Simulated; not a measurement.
# Ba4Bi4As2, PBE with spin-orbit coupling: a self-consistent calculation at fixed positions

Program: an electronic-structure code (development build), plane waves with its own PAW datasets. The cell is a known structure type with other elements put in, at an estimated volume. It was generated, and needn't be a real material.

## Input

Lengths are in Å, energies in eV and positions fractional. Keys for the starting density, mixing and convergence are left out.

```yaml
crystal:
  lattice:
    - [0.0, 0.0, 7.233706]
    - [7.308706, -3.714302, 3.616853]
    - [7.308706, 3.714302, -3.616853]
  atoms:
    - { symbol: Ba, position: [0.29327, 0.07086, 0.6574] }
    - { symbol: Ba, position: [0.70673, 0.92914, 0.3426] }
    - { symbol: Ba, position: [0.20673, 0.6574, 0.07086] }
    - { symbol: Ba, position: [0.79327, 0.3426, 0.92914] }
    - { symbol: Bi, position: [0.28871, 0.82502, 0.40244] }
    - { symbol: Bi, position: [0.71129, 0.17498, 0.59756] }
    - { symbol: Bi, position: [0.21129, 0.40244, 0.82502] }
    - { symbol: Bi, position: [0.78871, 0.59756, 0.17498] }
    - { symbol: As, position: [0.25, 0.5, 0.5] }
    - { symbol: As, position: [0.75, 0.5, 0.5] }
kpoints:
  mp_grid: { grid: [4, 3, 3], shift: [0.5, 0.0, 0.0] }
magnetization:
  noncollinear: true
  spin_orbit: true
scf:
  occupations: { method: fermi_dirac }
hamiltonian:
  pseudopotentials: { kind: paw_fr }
  xc: pbe
basis:
  ecutwfc: 420
```

## Result

- Free energy: -83289.1745 eV per cell, -8328.9174 eV per atom (its zero depends on the PAW datasets)
- Energy extrapolated to zero smearing: -83289.0322 eV per cell
- Valence electrons: 130
- k-points at the start of the run: 12
- Spin: spinor wavefunctions, with every site's spin moment under 0.01 μB

Electrons near each atom are the smooth valence density's integral over a sphere (radii in Å: Ba 1.40, Bi 1.40, As 1.40). The spheres may overlap, only waves up to 11 Å⁻¹ are summed, and the values aren't ionic charges.

| Atom | Electrons |
|---|---|
| Ba 1 | 7.35 |
| Ba 2 | 7.35 |
| Ba 3 | 7.35 |
| Ba 4 | 7.35 |
| Bi 5 | 12.94 |
| Bi 6 | 12.94 |
| Bi 7 | 12.94 |
| Bi 8 | 12.94 |
| As 9 | 13.94 |
| As 10 | 13.94 |

Long-wave Fourier components of the smooth valence density, as its integral over the cell times exp(-iG·r), in electrons:

| h k l | d, Å | Re | Im |
|---|---|---|---|
| 0 1 1 | 7.309 | 30.9 | 0.00 |
| 0 1 0 | 6.622 | -31.3 | 0.00 |
| 0 0 1 | 6.622 | -31.3 | 0.00 |
| 1 0 -2 | 4.228 | -20.0 | 0.00 |
| 1 2 0 | 4.228 | 20.0 | 0.00 |
| 1 -1 -1 | 4.228 | 20.0 | 0.00 |
| 1 1 1 | 4.228 | -20.0 | 0.00 |
| 0 2 1 | 4.074 | -22.8 | 0.00 |
| 0 1 2 | 4.074 | -22.8 | 0.00 |
| 0 1 -1 | 3.714 | -27.8 | 0.00 |
| 0 2 2 | 3.654 | -32.0 | 0.00 |
| 2 1 -1 | 3.617 | 33.7 | 0.00 |
| 0 2 0 | 3.311 | 18.7 | 0.00 |
| 0 0 2 | 3.311 | 18.7 | 0.00 |

This state isn't known to be the ground state.
